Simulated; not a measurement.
# Br4Sc4, r2SCAN: a self-consistent calculation at fixed positions

Program: an electronic-structure code (development build), plane waves with its own PAW datasets. The cell is a known structure type with other elements put in, then strained and with its atoms displaced. It was generated, and needn't be a real material.

## Input

Lengths are in Å, energies in eV and positions fractional. Keys for the starting density, mixing and convergence are left out.

```yaml
crystal:
  lattice:
    - [4.090977, 0.09849, 0.02662]
    - [-1.960193, 3.458595, 0.082914]
    - [0.088379, 0.368894, 13.836691]
  atoms:
    - { symbol: Br, position: [0.375342, 0.688577, 0.246757] }
    - { symbol: Br, position: [0.580349, 0.294389, 0.753544] }
    - { symbol: Br, position: [0.006518, 0.100785, 0.986671] }
    - { symbol: Br, position: [0.981595, 0.99453, 0.49071] }
    - { symbol: Sc, position: [0.370298, 0.713458, 0.606377] }
    - { symbol: Sc, position: [0.572798, 0.340334, 0.118098] }
    - { symbol: Sc, position: [0.324521, 0.597847, 0.883748] }
    - { symbol: Sc, position: [0.689584, 0.339181, 0.36975] }
kpoints:
  mp_grid: { grid: [5, 5, 2], shift: [0.0, 0.5, 0.5] }
magnetization:
  spin_polarized: false
scf:
  occupations: { method: fermi_dirac }
  lower_state_search: "off"
hamiltonian:
  pseudopotentials: { kind: paw }
  xc: r2scan
total_charge: 2
basis:
  ecutwfc: 500
```

## Result

- Free energy: -19757.4683 eV per cell, -2469.6835 eV per atom (its zero depends on the PAW datasets)
- Energy extrapolated to zero smearing: -19757.3239 eV per cell
- Valence electrons: 70
- k-points at the start of the run: 25
- Spin: not polarised

Electrons near each atom are the smooth valence density's integral over a sphere (radii in Å: Br 1.40, Sc 1.40). The spheres may overlap, only waves up to 11 Å⁻¹ are summed, and the values aren't ionic charges.

| Atom | Electrons |
|---|---|
| Br 1 | 6.13 |
| Br 2 | 6.08 |
| Br 3 | 6.29 |
| Br 4 | 6.15 |
| Sc 5 | 9.27 |
| Sc 6 | 9.32 |
| Sc 7 | 9.62 |
| Sc 8 | 9.31 |

Long-wave Fourier components of the smooth valence density, as its integral over the cell times exp(-iG·r), in electrons:

| h k l | d, Å | Re | Im |
|---|---|---|---|
| 0 0 1 | 13.821 | 0.43 | -1.09 |
| 0 0 2 | 6.910 | 3.37 | 1.92 |
| 0 0 3 | 4.607 | -0.66 | 2.83 |
| 1 0 0 | 3.606 | -16.0 | -2.35 |
| 1 0 1 | 3.521 | 8.47 | -3.01 |
| 0 1 0 | 3.501 | -10.8 | -3.25 |
| 1 -1 0 | 3.458 | -3.82 | 2.25 |
| 1 0 -1 | 3.458 | -11.5 | -4.09 |
| 0 0 4 | 3.455 | -12.9 | -1.79 |
| 0 1 1 | 3.438 | -12.4 | -4.04 |
| 1 -1 -1 | 3.369 | 15.4 | 0.94 |
| 0 1 -1 | 3.351 | 4.25 | -5.58 |
| 1 -1 1 | 3.341 | -5.33 | 1.08 |
| 1 0 2 | 3.247 | 7.46 | 4.88 |

This state isn't known to be the ground state.
